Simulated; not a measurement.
# K2NaMnF6, r2SCAN +U: a self-consistent calculation at fixed positions

Program: an electronic-structure code (development build), plane waves with its own PAW datasets. The cell is a known structure type with other elements put in, at an estimated volume. It was generated, and needn't be a real material.

## Input

Lengths are in Å, energies in eV and positions fractional. Keys for the starting density, mixing and convergence are left out.

```yaml
crystal:
  lattice:
    - [0.0, 4.077195, 4.077195]
    - [4.077195, 0.0, 4.077195]
    - [4.077195, 4.077195, 0.0]
  atoms:
    - { symbol: K, position: [0.25, 0.25, 0.25] }
    - { symbol: K, position: [0.75, 0.75, 0.75] }
    - { symbol: Na, position: [0.5, 0.5, 0.5] }
    - { symbol: Mn, position: [0.0, 0.0, 0.0] }
    - { symbol: F, position: [0.7775, 0.2225, 0.2225] }
    - { symbol: F, position: [0.2225, 0.7775, 0.2225] }
    - { symbol: F, position: [0.2225, 0.7775, 0.7775] }
    - { symbol: F, position: [0.7775, 0.2225, 0.7775] }
    - { symbol: F, position: [0.2225, 0.2225, 0.7775] }
    - { symbol: F, position: [0.7775, 0.7775, 0.2225] }
kpoints:
  mp_grid: { grid: [4, 4, 4], shift: [0.0, 0.0, 0.0] }
magnetization:
  spin_polarized: true
scf:
  occupations: { method: gaussian, width: 0.1242 }
hamiltonian:
  pseudopotentials: { kind: paw }
  xc: r2scan
  hubbard:
    projectors: all-electron-ortho-atomic
    sites:
      - { species: Mn, l: d, u_eff: 5.36 }
      - { species: F, l: p, u_eff: 0.0 }
    v: [{ species: [Mn, F], l: [d, p], v: 0.27, r_cut: 2.177 }]
basis:
  ecutwfc: 500
```

## Result

- Free energy: -13346.1454 eV per cell, -1334.6145 eV per atom (its zero depends on the PAW datasets)
- Energy extrapolated to zero smearing: -13346.1454 eV per cell
- Valence electrons: 84
- k-points at the start of the run: 36 (the crystal's symmetry wasn't imposed)
- Spin: collinear
- Total spin moment of the cell: about 4.0 μB

Electrons near each atom are the smooth valence density's integral over a sphere (radii in Å: K 1.40, Na 1.40, Mn 1.40, F 0.96). The spheres may overlap, only waves up to 11 Å⁻¹ are summed, and the values aren't ionic charges. The spin moments are the program's own, from other spheres that don't overlap.

| Atom | Electrons | Spin moment, μB |
|---|---|---|
| K 1 | 7.82 | 0.00 |
| K 2 | 7.82 | 0.00 |
| Na 3 | 8.47 | 0.00 |
| Mn 4 | 16.54 | 3.23 |
| F 5 | 6.82 | 0.05 |
| F 6 | 6.82 | 0.05 |
| F 7 | 6.82 | 0.05 |
| F 8 | 6.82 | 0.05 |
| F 9 | 6.80 | -0.01 |
| F 10 | 6.80 | -0.01 |

Long-wave Fourier components of the smooth valence density, as the integral over the cell of the density times exp(-iG·r), in electrons:

| h k l | d, Å | Re | Im |
|---|---|---|---|
| 0 0 1 | 4.708 | 11.3 | 0.00 |
| 0 1 0 | 4.708 | 11.3 | 0.00 |
| 1 0 0 | 4.708 | 11.3 | 0.00 |
| 1 1 1 | 4.708 | 11.3 | 0.00 |
| 0 1 1 | 4.077 | 19.7 | 0.00 |
| 1 0 1 | 4.077 | 19.7 | 0.00 |
| 1 1 0 | 4.077 | 19.9 | 0.00 |
| 0 1 -1 | 2.883 | 16.7 | 0.00 |
| 1 0 -1 | 2.883 | 16.7 | 0.00 |
| 1 1 2 | 2.883 | 16.5 | 0.00 |
| 1 2 1 | 2.883 | 16.7 | 0.00 |
| 1 -1 0 | 2.883 | 16.5 | 0.00 |
| 2 1 1 | 2.883 | 16.7 | 0.00 |
| 0 1 2 | 2.459 | 1.32 | 0.00 |

This state isn't known to be the ground state.
